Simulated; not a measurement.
# KSn3, a composed functional: a self-consistent calculation at fixed positions

Program: an electronic-structure code (development build), plane waves with its own PAW datasets. The cell is a known structure type with other elements put in, at an estimated volume. It was generated, and needn't be a real material.

## Input

Lengths are in Å, energies in eV and positions fractional. Keys for the starting density, mixing and convergence are left out.

```yaml
crystal:
  lattice:
    - [4.829817, 0.0, 0.0]
    - [0.0, 4.829817, 0.0]
    - [0.0, 0.0, 4.829817]
  atoms:
    - { symbol: K, position: [0.0, 0.0, 0.0] }
    - { symbol: Sn, position: [0.0, 0.5, 0.5] }
    - { symbol: Sn, position: [0.5, 0.0, 0.5] }
    - { symbol: Sn, position: [0.5, 0.5, 0.0] }
kpoints:
  mp_grid: { grid: [4, 4, 4], shift: [0.0, 0.0, 0.0] }
magnetization:
  spin_polarized: false
scf:
  occupations: { method: cold, width: 0.0357 }
  lower_state_search: "off"
hamiltonian:
  pseudopotentials: { kind: paw }
  xc: { exchange: pbe, correlation: pbe }
basis:
  ecutwfc: 420
```

## Result

- Free energy: -19610.5261 eV per cell, -4902.6315 eV per atom (its zero depends on the PAW datasets)
- Energy extrapolated to zero smearing: -19610.5258 eV per cell
- Valence electrons: 51
- k-points at the start of the run: 10
- Spin: not polarised

Electrons near each atom are the smooth valence density's integral over a sphere (radii in Å: K 1.40, Sn 1.40). The spheres may overlap, only waves up to 11 Å⁻¹ are summed, and the values aren't ionic charges.

| Atom | Electrons |
|---|---|
| K 1 | 7.96 |
| Sn 2 | 12.12 |
| Sn 3 | 12.12 |
| Sn 4 | 12.12 |

Long-wave Fourier components of the smooth valence density, as its integral over the cell times exp(-iG·r), in electrons:

| h k l | d, Å | Re | Im |
|---|---|---|---|
| 0 0 1 | 4.830 | -4.12 | 0.00 |
| 0 1 0 | 4.830 | -4.12 | 0.00 |
| 1 0 0 | 4.830 | -4.12 | 0.00 |
| 0 1 1 | 3.415 | -3.40 | 0.00 |
| 0 1 -1 | 3.415 | -3.40 | 0.00 |
| 1 0 1 | 3.415 | -3.40 | 0.00 |
| 1 0 -1 | 3.415 | -3.40 | 0.00 |
| 1 1 0 | 3.415 | -3.40 | 0.00 |
| 1 -1 0 | 3.415 | -3.40 | 0.00 |
| 1 1 1 | 2.788 | 27.4 | 0.00 |
| 1 1 -1 | 2.788 | 27.4 | 0.00 |
| 1 -1 1 | 2.788 | 27.4 | 0.00 |
| 1 -1 -1 | 2.788 | 27.4 | 0.00 |
| 0 0 2 | 2.415 | 23.6 | 0.00 |

This state isn't known to be the ground state.
